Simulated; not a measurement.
# GeBaAg2Se4O, r2SCAN: a self-consistent calculation at fixed positions

Program: an electronic-structure code (development build), plane waves with its own PAW datasets. The cell is a crystal's, with a point defect. It was generated, and needn't be a real material.

## Input

Lengths are in Å, energies in eV and positions fractional. Keys for the starting density, mixing and convergence are left out.

```yaml
crystal:
  lattice:
    - [-3.849578, 3.822417, 4.190771]
    - [3.657542, -3.890598, 4.086544]
    - [3.83469, 3.87613, -4.250774]
  atoms:
    - { symbol: Ge, position: [0.502103, 0.49584, 0.008907] }
    - { symbol: Ba, position: [0.008933, 0.009158, 0.024297] }
    - { symbol: Ag, position: [0.71615, 0.216285, 0.499356] }
    - { symbol: Ag, position: [0.278571, 0.772965, 0.49086] }
    - { symbol: Se, position: [0.85022, 0.848993, 0.371716] }
    - { symbol: Se, position: [0.466047, 0.454235, 0.618681] }
    - { symbol: Se, position: [0.155214, 0.538222, 0.009274] }
    - { symbol: Se, position: [0.527468, 0.13437, 0.9885] }
    - { symbol: O, position: [0.955766, 0.547293, 0.506653] }
kpoints:
  mp_grid: { grid: [3, 4, 4], shift: [0.0, 0.0, 0.5] }
magnetization:
  spin_polarized: false
scf:
  occupations: { method: fermi_dirac, width: 0.0284 }
  lower_state_search: "off"
hamiltonian:
  pseudopotentials: { kind: paw }
  xc: r2scan
basis:
  ecutwfc: 500
```

## Result

- Free energy: -47958.0565 eV per cell, -5328.6729 eV per atom (its zero depends on the PAW datasets)
- Energy extrapolated to zero smearing: -47958.0478 eV per cell
- Valence electrons: 132
- k-points at the start of the run: 24
- Spin: not polarised

Electrons near each atom are the smooth valence density's integral over a sphere (radii in Å: Ge 1.40, Ba 1.40, Ag 1.40, Se 1.40, O 0.95). The spheres may overlap, only waves up to 11 Å⁻¹ are summed, and the values aren't ionic charges.

| Atom | Electrons |
|---|---|
| Ge 1 | 12.94 |
| Ba 2 | 7.27 |
| Ag 3 | 17.84 |
| Ag 4 | 17.87 |
| Se 5 | 14.95 |
| Se 6 | 14.96 |
| Se 7 | 14.98 |
| Se 8 | 14.94 |
| O 9 | 5.35 |

Long-wave Fourier components of the smooth valence density, as its integral over the cell times exp(-iG·r), in electrons:

| h k l | d, Å | Re | Im |
|---|---|---|---|
| 0 1 -1 | 5.681 | -18.7 | -0.27 |
| 1 0 -1 | 5.679 | -14.3 | 0.17 |
| 1 0 0 | 5.590 | -17.9 | 0.30 |
| 0 1 0 | 5.430 | -14.6 | 1.40 |
| 1 -1 0 | 5.379 | -12.4 | -3.40 |
| 0 0 1 | 5.355 | -12.0 | -2.81 |
| 1 1 -1 | 4.135 | -27.3 | 0.16 |
| 1 -1 1 | 3.849 | 14.1 | 1.85 |
| 1 -1 -1 | 3.743 | 10.2 | 4.45 |
| 1 1 -2 | 3.344 | 30.3 | 36.2 |
| 2 0 -1 | 3.312 | 31.6 | -38.6 |
| 0 2 -1 | 3.245 | 34.5 | -32.4 |
| 1 1 0 | 3.206 | 30.0 | 37.4 |
| 0 1 -2 | 3.198 | 1.65 | -25.9 |

This state isn't known to be the ground state.
